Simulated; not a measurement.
# YC2, r2SCAN0: a self-consistent calculation at fixed positions

Program: an electronic-structure code (development build), plane waves with its own PAW datasets. The cell is strained, with displaced atoms. It was generated, and needn't be a real material.

## Input

Lengths are in Å, energies in eV and positions fractional. Keys for the starting density, mixing and convergence are left out.

```yaml
crystal:
  lattice:
    - [0.031194, 3.57301, 0.031474]
    - [3.592162, 0.031194, 0.0377]
    - [1.779955, 1.775618, -2.991538]
  atoms:
    - { symbol: "Y", position: [0.024585, 0.000534, 0.983219] }
    - { symbol: C, position: [0.412648, 0.402983, 0.202069] }
    - { symbol: C, position: [0.613514, 0.609628, 0.77485] }
kpoints:
  mp_grid: { grid: [4, 4, 4], shift: [0, 0, 0] }
magnetization:
  spin_polarized: false
scf:
  occupations: { method: gaussian, width: 0.0515 }
hamiltonian:
  pseudopotentials: { kind: paw }
  xc: r2scan0
basis:
  ecutwfc: 500
```

## Result

The hybrid ran on the mesh above. Its free energy and density were then corrected to a 6×6×6 mesh, by adding the change that an r2SCAN run showed between the two meshes.

- Free energy: -4363.2653 eV per cell, -1454.4218 eV per atom (its zero depends on the PAW datasets)
- Valence electrons: 19
- k-points at the start of the run: 36
- Spin: not polarised

Electrons near each atom are the smooth valence density's integral over a sphere (radii in Å: Y 1.40, C 1.06). The spheres may overlap, only waves up to 11 Å⁻¹ are summed, and the values aren't ionic charges.

| Atom | Electrons |
|---|---|
| Y 1 | 8.99 |
| C 2 | 4.32 |
| C 3 | 4.32 |

Long-wave Fourier components of the smooth valence density, as its integral over the cell times exp(-iG·r), in electrons:

| h k l | d, Å | Re | Im |
|---|---|---|---|
| 0 1 0 | 3.117 | 1.55 | 0.14 |
| 1 0 0 | 3.100 | 1.43 | -0.52 |
| 0 1 1 | 3.060 | 1.62 | 0.43 |
| 1 0 1 | 3.053 | 1.70 | -0.23 |
| 0 0 1 | 3.025 | 6.08 | 0.62 |
| 1 1 1 | 2.555 | 8.31 | -0.42 |
| 1 -1 0 | 2.511 | 8.03 | -0.79 |
| 1 1 0 | 1.978 | 3.39 | -0.51 |
| 1 -1 1 | 1.935 | 3.10 | -0.11 |
| 1 -1 -1 | 1.930 | 3.08 | -0.73 |
| 1 1 2 | 1.926 | 2.99 | 0.15 |
| 0 2 1 | 1.796 | 4.09 | 0.20 |
| 2 0 1 | 1.786 | 3.98 | -0.60 |
| 0 1 -1 | 1.774 | 2.73 | -0.29 |

This state isn't known to be the ground state.
